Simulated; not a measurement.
# S2Pr2F, r2SCAN: a self-consistent calculation at fixed positions

Program: an electronic-structure code (development build), plane waves with its own PAW datasets. The cell is a crystal's, with a point defect. It was generated, and needn't be a real material.

## Input

Lengths are in Å, energies in eV and positions fractional. Keys for the starting density, mixing and convergence are left out.

```yaml
crystal:
  lattice:
    - [3.815847, 0.020172, -0.052136]
    - [0.020172, 3.982661, -0.068332]
    - [-0.091212, -0.119547, 6.776367]
  atoms:
    - { symbol: S, position: [0.253455, 0.255301, 0.632638] }
    - { symbol: S, position: [0.757797, 0.750152, 0.350166] }
    - { symbol: Pr, position: [0.297093, 0.283378, 0.262831] }
    - { symbol: Pr, position: [0.764418, 0.793238, 0.769214] }
    - { symbol: F, position: [0.247332, 0.776667, 0.009716] }
kpoints:
  mp_grid: { grid: [5, 5, 3], shift: [0.5, 0.5, 0.0] }
magnetization:
  spin_polarized: false
scf:
  occupations: { method: fermi_dirac, width: 0.0788 }
  lower_state_search: standard
hamiltonian:
  pseudopotentials: { kind: paw }
  xc: r2scan
basis:
  ecutwfc: 500
```

## Result

- Free energy: -16526.3248 eV per cell, -3305.2650 eV per atom (its zero depends on the PAW datasets)
- Energy extrapolated to zero smearing: -16526.1089 eV per cell
- Valence electrons: 45
- k-points at the start of the run: 38
- Spin: not polarised

Electrons near each atom are the smooth valence density's integral over a sphere (radii in Å: S 1.32, Pr 1.40, F 0.96). The spheres may overlap, only waves up to 11 Å⁻¹ are summed, and the values aren't ionic charges.

| Atom | Electrons |
|---|---|
| S 1 | 5.54 |
| S 2 | 5.53 |
| Pr 3 | 10.50 |
| Pr 4 | 10.38 |
| F 5 | 6.73 |

Long-wave Fourier components of the smooth valence density, as its integral over the cell times exp(-iG·r), in electrons:

| h k l | d, Å | Re | Im |
|---|---|---|---|
| 0 0 1 | 6.771 | 0.50 | -0.83 |
| 0 1 0 | 3.981 | 1.32 | 5.88 |
| 1 0 0 | 3.815 | -1.30 | -5.72 |
| 0 1 -1 | 3.485 | 8.83 | 4.26 |
| 0 0 2 | 3.386 | -8.45 | 1.79 |
| 0 1 1 | 3.381 | -5.88 | 10.2 |
| 1 0 -1 | 3.362 | 8.26 | -6.47 |
| 1 0 1 | 3.286 | -7.47 | -1.93 |
| 1 1 0 | 2.768 | -8.36 | 3.58 |
| 1 -1 0 | 2.741 | 9.03 | -0.59 |
| 0 1 -2 | 2.624 | 4.30 | 4.58 |
| 1 1 -1 | 2.602 | 6.87 | -0.44 |
| 1 0 -2 | 2.567 | 5.68 | -5.51 |
| 1 -1 1 | 2.545 | -8.43 | -0.65 |

This state isn't known to be the ground state.
